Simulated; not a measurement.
# K3Au3Sb2, r2SCAN: a self-consistent calculation at fixed positions

Program: an electronic-structure code (development build), plane waves with its own PAW datasets. The cell matches entry 1510504 of the Crystallography Open Database, at 1.014 times its volume per atom.

## Input

Lengths are in Å, energies in eV and positions fractional. Keys for the starting density, mixing and convergence are left out.

```yaml
crystal:
  lattice:
    - [3.11368392, 1.79768777, 7.20731922]
    - [-3.11368392, 1.79768777, 7.20731922]
    - [0.0, -3.59537554, 7.20731922]
  atoms:
    - { symbol: K, position: [0.5, 0.5, 0.5] }
    - { symbol: Au, position: [0.5, 0.5, 0.0] }
    - { symbol: Au, position: [0.0, 0.5, 0.5] }
    - { symbol: Au, position: [0.5, 0.0, 0.5] }
    - { symbol: Sb, position: [0.2423, 0.2423, 0.2423] }
    - { symbol: Sb, position: [0.7577, 0.7577, 0.7577] }
    - { symbol: K, position: [0.0807, 0.0807, 0.0807] }
    - { symbol: K, position: [0.9193, 0.9193, 0.9193] }
kpoints:
  mp_grid: { grid: [4, 4, 4], shift: [0.0, 0.0, 0.0] }
magnetization:
  spin_polarized: false
scf:
  occupations: { method: fermi_dirac }
  lower_state_search: "off"
hamiltonian:
  pseudopotentials: { kind: paw }
  xc: r2scan
basis:
  ecutwfc: 500
```

## Result

- Free energy: -57120.5724 eV per cell, -7140.0715 eV per atom (its zero depends on the PAW datasets)
- Energy extrapolated to zero smearing: -57120.5720 eV per cell
- Valence electrons: 114
- k-points at the start of the run: 13
- Spin: not polarised

Electrons near each atom are the smooth valence density's integral over a sphere (radii in Å: K 1.40, Au 1.40, Sb 1.40). The spheres may overlap, only waves up to 11 Å⁻¹ are summed, and the values aren't ionic charges.

| Atom | Electrons |
|---|---|
| K 1 | 7.80 |
| Au 2 | 17.88 |
| Au 3 | 17.88 |
| Au 4 | 17.88 |
| Sb 5 | 13.24 |
| Sb 6 | 13.24 |
| K 7 | 7.85 |
| K 8 | 7.85 |

Long-wave Fourier components of the smooth valence density, as its integral over the cell times exp(-iG·r), in electrons:

| h k l | d, Å | Re | Im |
|---|---|---|---|
| 1 1 1 | 7.207 | 41.3 | 0.00 |
| 0 1 0 | 5.233 | -9.57 | 0.00 |
| 1 0 0 | 5.233 | -9.57 | 0.00 |
| 0 0 1 | 5.233 | -9.57 | 0.00 |
| 0 1 1 | 4.826 | -25.5 | 0.00 |
| 1 0 1 | 4.826 | -25.5 | 0.00 |
| 1 1 0 | 4.826 | -25.5 | 0.00 |
| 1 1 2 | 3.818 | 7.47 | 0.00 |
| 1 2 1 | 3.818 | 7.47 | 0.00 |
| 2 1 1 | 3.818 | 7.47 | 0.00 |
| 2 2 2 | 3.604 | 15.0 | 0.00 |
| 1 2 2 | 3.374 | -22.7 | 0.00 |
| 2 1 2 | 3.374 | -22.7 | 0.00 |
| 2 2 1 | 3.374 | -22.7 | 0.00 |

This state isn't known to be the ground state.
